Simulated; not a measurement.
# CdNa4Se2, r2SCAN: a self-consistent calculation at fixed positions

Program: an electronic-structure code (development build), plane waves with its own PAW datasets. The cell is a known structure type with other elements put in, then strained and with its atoms displaced. It was generated, and needn't be a real material.

## Input

Lengths are in Å, energies in eV and positions fractional. Keys for the starting density, mixing and convergence are left out.

```yaml
crystal:
  lattice:
    - [3.089055, 5.247989, -0.201814]
    - [-2.847085, 5.108288, -0.205061]
    - [-2.922601, 1.284262, 8.949045]
  atoms:
    - { symbol: Cd, position: [0.000936, 0.99975, 0.999924] }
    - { symbol: Na, position: [0.366913, 0.239932, 0.168222] }
    - { symbol: Na, position: [0.595657, 0.772409, 0.833965] }
    - { symbol: Se, position: [0.091689, 0.814982, 0.275294] }
    - { symbol: Se, position: [0.922459, 0.15936, 0.731817] }
    - { symbol: Na, position: [0.219916, 0.57189, 0.618244] }
    - { symbol: Na, position: [0.788051, 0.417384, 0.373224] }
kpoints:
  mp_grid: { grid: [4, 4, 2], shift: [0.0, 0.5, 0.5] }
magnetization:
  spin_polarized: false
scf:
  occupations: { method: gaussian, width: 0.0473 }
  lower_state_search: "off"
hamiltonian:
  pseudopotentials: { kind: paw }
  xc: r2scan
basis:
  ecutwfc: 500
```

## Result

- Free energy: -25182.3014 eV per cell, -3597.4716 eV per atom (its zero depends on the PAW datasets)
- Energy extrapolated to zero smearing: -25182.2972 eV per cell
- Valence electrons: 88
- k-points at the start of the run: 16
- Spin: not polarised

Electrons near each atom are the smooth valence density's integral over a sphere (radii in Å: Cd 1.40, Na 1.40, Se 1.40). The spheres may overlap, only waves up to 11 Å⁻¹ are summed, and the values aren't ionic charges.

| Atom | Electrons |
|---|---|
| Cd 1 | 18.78 |
| Na 2 | 8.12 |
| Na 3 | 8.12 |
| Se 4 | 14.98 |
| Se 5 | 15.01 |
| Na 6 | 8.11 |
| Na 7 | 8.10 |

Long-wave Fourier components of the smooth valence density, as its integral over the cell times exp(-iG·r), in electrons:

| h k l | d, Å | Re | Im |
|---|---|---|---|
| 0 0 1 | 8.997 | 11.1 | -0.29 |
| 1 1 0 | 5.146 | 33.9 | -0.08 |
| 1 0 0 | 5.118 | 32.9 | -2.62 |
| 1 0 -1 | 4.956 | 17.8 | 0.70 |
| 0 1 1 | 4.918 | 31.6 | 2.20 |
| 0 1 0 | 4.790 | 17.6 | 0.55 |
| 1 1 1 | 4.696 | 17.8 | -0.16 |
| 0 0 2 | 4.498 | -16.4 | 1.30 |
| 1 1 -1 | 4.269 | -7.74 | -2.43 |
| 1 0 1 | 4.071 | -6.33 | -0.51 |
| 0 1 2 | 3.959 | -8.91 | 0.64 |
| 1 0 -2 | 3.836 | 18.6 | 0.57 |
| 0 1 -1 | 3.765 | 18.7 | -2.74 |
| 1 1 2 | 3.589 | 18.6 | 1.88 |

This state isn't known to be the ground state.
